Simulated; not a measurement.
# Br8Pa2, r2SCAN: a self-consistent calculation at fixed positions

Program: an electronic-structure code (development build), plane waves with its own PAW datasets. The cell is disordered. It was generated, and needn't be a real material.

## Input

Lengths are in Å, energies in eV and positions fractional. Keys for the starting density, mixing and convergence are left out.

```yaml
crystal:
  lattice:
    - [7.622101, 0.047519, -1.072581]
    - [0.347655, 6.601045, -0.533233]
    - [-0.007728, -0.875616, 7.100435]
  atoms:
    - { symbol: Br, position: [0.826835, 0.956312, 0.901561] }
    - { symbol: Br, position: [0.558754, 0.079981, 0.494419] }
    - { symbol: Br, position: [0.904961, 0.110898, 0.349313] }
    - { symbol: Br, position: [0.70204, 0.497257, 0.502744] }
    - { symbol: Br, position: [0.068557, 0.518061, 0.408987] }
    - { symbol: Br, position: [0.714988, 0.730765, 0.189509] }
    - { symbol: Br, position: [0.384631, 0.717383, 0.65867] }
    - { symbol: Br, position: [0.653779, 0.370756, 0.870949] }
    - { symbol: Pa, position: [0.249648, 0.807889, 0.129098] }
    - { symbol: Pa, position: [0.203549, 0.233063, 0.780045] }
kpoints:
  mp_grid: { grid: [3, 3, 3], shift: [0.0, 0.0, 0.5] }
magnetization:
  spin_polarized: false
scf:
  occupations: { method: fermi_dirac }
  lower_state_search: "off"
hamiltonian:
  pseudopotentials: { kind: paw }
  xc: r2scan
basis:
  ecutwfc: 500
```

## Result

- Free energy: -49655.0598 eV per cell, -4965.5060 eV per atom (its zero depends on the PAW datasets)
- Energy extrapolated to zero smearing: -49654.7288 eV per cell
- Valence electrons: 82
- k-points at the start of the run: 14
- Spin: not polarised

Electrons near each atom are the smooth valence density's integral over a sphere (radii in Å: Br 1.40, Pa 1.40). The spheres may overlap, only waves up to 11 Å⁻¹ are summed, and the values aren't ionic charges.

| Atom | Electrons |
|---|---|
| Br 1 | 5.97 |
| Br 2 | 5.99 |
| Br 3 | 5.98 |
| Br 4 | 5.95 |
| Br 5 | 6.01 |
| Br 6 | 5.92 |
| Br 7 | 5.98 |
| Br 8 | 5.95 |
| Pa 9 | 9.41 |
| Pa 10 | 9.42 |

Long-wave Fourier components of the smooth valence density, as its integral over the cell times exp(-iG·r), in electrons:

| h k l | d, Å | Re | Im |
|---|---|---|---|
| 1 0 0 | 7.615 | -0.42 | 0.80 |
| 0 0 1 | 6.949 | -3.62 | 1.74 |
| 0 1 0 | 6.490 | 2.25 | 2.35 |
| 1 0 -1 | 5.498 | -2.93 | 2.84 |
| 0 1 -1 | 5.282 | -6.98 | 7.65 |
| 1 1 0 | 5.046 | 4.59 | -5.41 |
| 1 -1 0 | 4.839 | -1.56 | 3.00 |
| 1 0 1 | 4.832 | 6.59 | -9.83 |
| 1 1 -1 | 4.638 | 5.63 | 3.25 |
| 0 1 1 | 4.341 | 17.9 | 3.28 |
| 1 -1 1 | 4.094 | 6.88 | 5.76 |
| 1 -1 -1 | 3.859 | 7.20 | -10.1 |
| 2 0 0 | 3.807 | -15.1 | -6.14 |
| 1 1 1 | 3.689 | 5.87 | -1.19 |

This state isn't known to be the ground state.
